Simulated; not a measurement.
# LuPb3, PBE: a self-consistent calculation at fixed positions

Program: an electronic-structure code (development build), plane waves with its own PAW datasets. The cell is a known structure type with other elements put in, at an estimated volume. It was generated, and needn't be a real material.

## Input

Lengths are in Å, energies in eV and positions fractional. Keys for the starting density, mixing and convergence are left out.

```yaml
crystal:
  lattice:
    - [4.803886, 0.0, 0.0]
    - [0.0, 4.803886, 0.0]
    - [0.0, 0.0, 4.803886]
  atoms:
    - { symbol: Lu, position: [0.0, 0.0, 0.0] }
    - { symbol: Pb, position: [0.0, 0.5, 0.5] }
    - { symbol: Pb, position: [0.5, 0.0, 0.5] }
    - { symbol: Pb, position: [0.5, 0.5, 0.0] }
kpoints:
  mp_grid: { grid: [4, 4, 4], shift: [0.0, 0.0, 0.0] }
magnetization:
  spin_polarized: false
scf:
  occupations: { method: cold, width: 0.2061 }
  lower_state_search: "off"
hamiltonian:
  pseudopotentials: { kind: paw }
  xc: pbe
basis:
  ecutwfc: 420
```

## Result

- Free energy: -50452.2732 eV per cell, -12613.0683 eV per atom (its zero depends on the PAW datasets)
- Energy extrapolated to zero smearing: -50452.2785 eV per cell
- Valence electrons: 67
- k-points at the start of the run: 10
- Spin: not polarised

Electrons near each atom are the smooth valence density's integral over a sphere (radii in Å: Lu 1.40, Pb 1.40). The spheres may overlap, only waves up to 11 Å⁻¹ are summed, and the values aren't ionic charges.

| Atom | Electrons |
|---|---|
| Lu 1 | 22.75 |
| Pb 2 | 12.06 |
| Pb 3 | 12.06 |
| Pb 4 | 12.06 |

Long-wave Fourier components of the smooth valence density, as its integral over the cell times exp(-iG·r), in electrons:

| h k l | d, Å | Re | Im |
|---|---|---|---|
| 0 0 1 | 4.804 | 10.3 | 0.00 |
| 0 1 0 | 4.804 | 10.3 | 0.00 |
| 1 0 0 | 4.804 | 10.3 | 0.00 |
| 0 1 1 | 3.397 | 9.79 | 0.00 |
| 0 1 -1 | 3.397 | 9.79 | 0.00 |
| 1 0 1 | 3.397 | 9.79 | 0.00 |
| 1 0 -1 | 3.397 | 9.79 | 0.00 |
| 1 1 0 | 3.397 | 9.79 | 0.00 |
| 1 -1 0 | 3.397 | 9.79 | 0.00 |
| 1 1 1 | 2.773 | 36.8 | 0.00 |
| 1 1 -1 | 2.773 | 36.8 | 0.00 |
| 1 -1 1 | 2.773 | 36.8 | 0.00 |
| 1 -1 -1 | 2.773 | 36.8 | 0.00 |
| 0 0 2 | 2.402 | 31.8 | 0.00 |

This state isn't known to be the ground state.
